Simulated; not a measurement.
# SO4Zn, r2SCAN: a self-consistent calculation at fixed positions

Program: an electronic-structure code (development build), plane waves with its own PAW datasets. The cell is strained, with displaced atoms. It was generated, and needn't be a real material. It carries a charge of +1 e.

## Input

Lengths are in Å, energies in eV and positions fractional. Keys for the starting density, mixing and convergence are left out.

```yaml
crystal:
  lattice:
    - [-0.033841, 3.475929, 3.535355]
    - [3.523743, -0.032823, 3.534337]
    - [3.556208, 3.507376, -0.065288]
  atoms:
    - { symbol: S, position: [0.995133, 0.003753, 0.996565] }
    - { symbol: O, position: [0.866107, 0.882713, 0.888071] }
    - { symbol: O, position: [0.888867, 0.882633, 0.350582] }
    - { symbol: O, position: [0.348867, 0.873512, 0.878623] }
    - { symbol: O, position: [0.883808, 0.354319, 0.878618] }
    - { symbol: Zn, position: [0.76073, 0.735661, 0.750184] }
kpoints:
  mp_grid: { grid: [5, 5, 4], shift: [0.0, 0.0, 0.5] }
magnetization:
  spin_polarized: false
scf:
  occupations: { method: fermi_dirac }
  lower_state_search: "off"
hamiltonian:
  pseudopotentials: { kind: paw }
  xc: r2scan
total_charge: 1
basis:
  ecutwfc: 500
```

## Result

- Free energy: -6501.3071 eV per cell, -1083.5512 eV per atom (its zero depends on the PAW datasets)
- Energy extrapolated to zero smearing: -6501.1974 eV per cell
- Valence electrons: 41
- k-points at the start of the run: 50
- Spin: not polarised

Electrons near each atom are the smooth valence density's integral over a sphere (radii in Å: S 1.32, O 0.95, Zn 1.40). The spheres may overlap, only waves up to 11 Å⁻¹ are summed, and the values aren't ionic charges.

| Atom | Electrons |
|---|---|
| S 1 | 10.56 |
| O 2 | 6.16 |
| O 3 | 6.07 |
| O 4 | 6.08 |
| O 5 | 6.20 |
| Zn 6 | 15.22 |

Long-wave Fourier components of the smooth valence density, as the integral over the cell of the density times exp(-iG·r), in electrons:

| h k l | d, Å | Re | Im |
|---|---|---|---|
| 0 0 1 | 4.141 | 11.7 | 15.8 |
| 1 0 0 | 4.093 | 12.1 | 15.9 |
| 0 1 0 | 4.092 | 10.5 | 15.8 |
| 1 1 1 | 4.042 | 11.7 | -15.4 |
| 1 1 0 | 3.567 | -4.30 | -0.14 |
| 0 1 1 | 3.556 | -4.36 | -0.77 |
| 1 0 1 | 3.508 | -4.60 | 0.80 |
| 1 0 -1 | 2.542 | 9.25 | 0.13 |
| 0 1 -1 | 2.524 | 9.12 | 1.07 |
| 1 -1 0 | 2.498 | 8.94 | -0.73 |
| 1 1 2 | 2.497 | 9.04 | 0.78 |
| 1 2 1 | 2.495 | 8.92 | 1.12 |
| 2 1 1 | 2.478 | 9.08 | -1.68 |
| 1 1 -1 | 2.169 | -3.98 | 2.32 |

This state isn't known to be the ground state.
